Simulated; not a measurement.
# DyN, PBE0: a self-consistent calculation at fixed positions

Program: an electronic-structure code (development build), plane waves with its own PAW datasets. The cell matches entry 9008624 of the Crystallography Open Database, at 1.027 times its volume per atom.

## Input

Lengths are in Å, energies in eV and positions fractional. Keys for the starting density, mixing and convergence are left out.

```yaml
crystal:
  lattice:
    - [0.0, 2.474574, 2.474574]
    - [2.474574, 0.0, 2.474574]
    - [2.474574, 2.474574, 0.0]
  atoms:
    - { symbol: Dy, position: [0.0, 0.0, 0.0] }
    - { symbol: "N", position: [0.5, 0.5, 0.5] }
kpoints:
  mp_grid: { grid: [4, 4, 4], shift: [0, 0, 0] }
magnetization:
  spin_polarized: false
scf:
  occupations: { method: fermi_dirac, width: 0.016 }
hamiltonian:
  pseudopotentials: { kind: paw }
  xc: pbe0
basis:
  ecutwfc: 420
```

## Result

The hybrid ran on the mesh above. Its free energy and density were then corrected to a 6×6×6 mesh, by adding the change that a PBE run showed between the two meshes.

- Free energy: -10984.6300 eV per cell, -5492.3150 eV per atom (its zero depends on the PAW datasets)
- Valence electrons: 25
- Spin: not polarised

Electrons near each atom are the smooth valence density's integral over a sphere (radii in Å: Dy 1.40, N 1.02). The spheres may overlap, only waves up to 11 Å⁻¹ are summed, and the values aren't ionic charges.

| Atom | Electrons |
|---|---|
| Dy 1 | 17.86 |
| N 2 | 4.83 |

Long-wave Fourier components of the smooth valence density, as its integral over the cell times exp(-iG·r), in electrons:

| h k l | d, Å | Re | Im |
|---|---|---|---|
| 0 0 1 | 2.857 | 8.75 | 0.00 |
| 0 1 0 | 2.857 | 8.73 | 0.00 |
| 1 0 0 | 2.857 | 8.76 | 0.00 |
| 1 1 1 | 2.857 | 8.73 | 0.00 |
| 0 1 1 | 2.475 | 13.6 | 0.00 |
| 1 0 1 | 2.475 | 13.7 | 0.00 |
| 1 1 0 | 2.475 | 13.7 | 0.00 |
| 1 2 1 | 1.750 | 8.52 | 0.00 |
| 2 1 1 | 1.750 | 8.60 | 0.00 |
| 0 1 -1 | 1.750 | 8.56 | 0.00 |
| 1 0 -1 | 1.750 | 8.63 | 0.00 |
| 1 1 2 | 1.750 | 8.54 | 0.00 |
| 1 -1 0 | 1.750 | 8.59 | 0.00 |
| 1 1 -1 | 1.492 | 4.48 | 0.00 |

A later search on this cell and these settings reached a lower state, so the state above isn't the ground state.
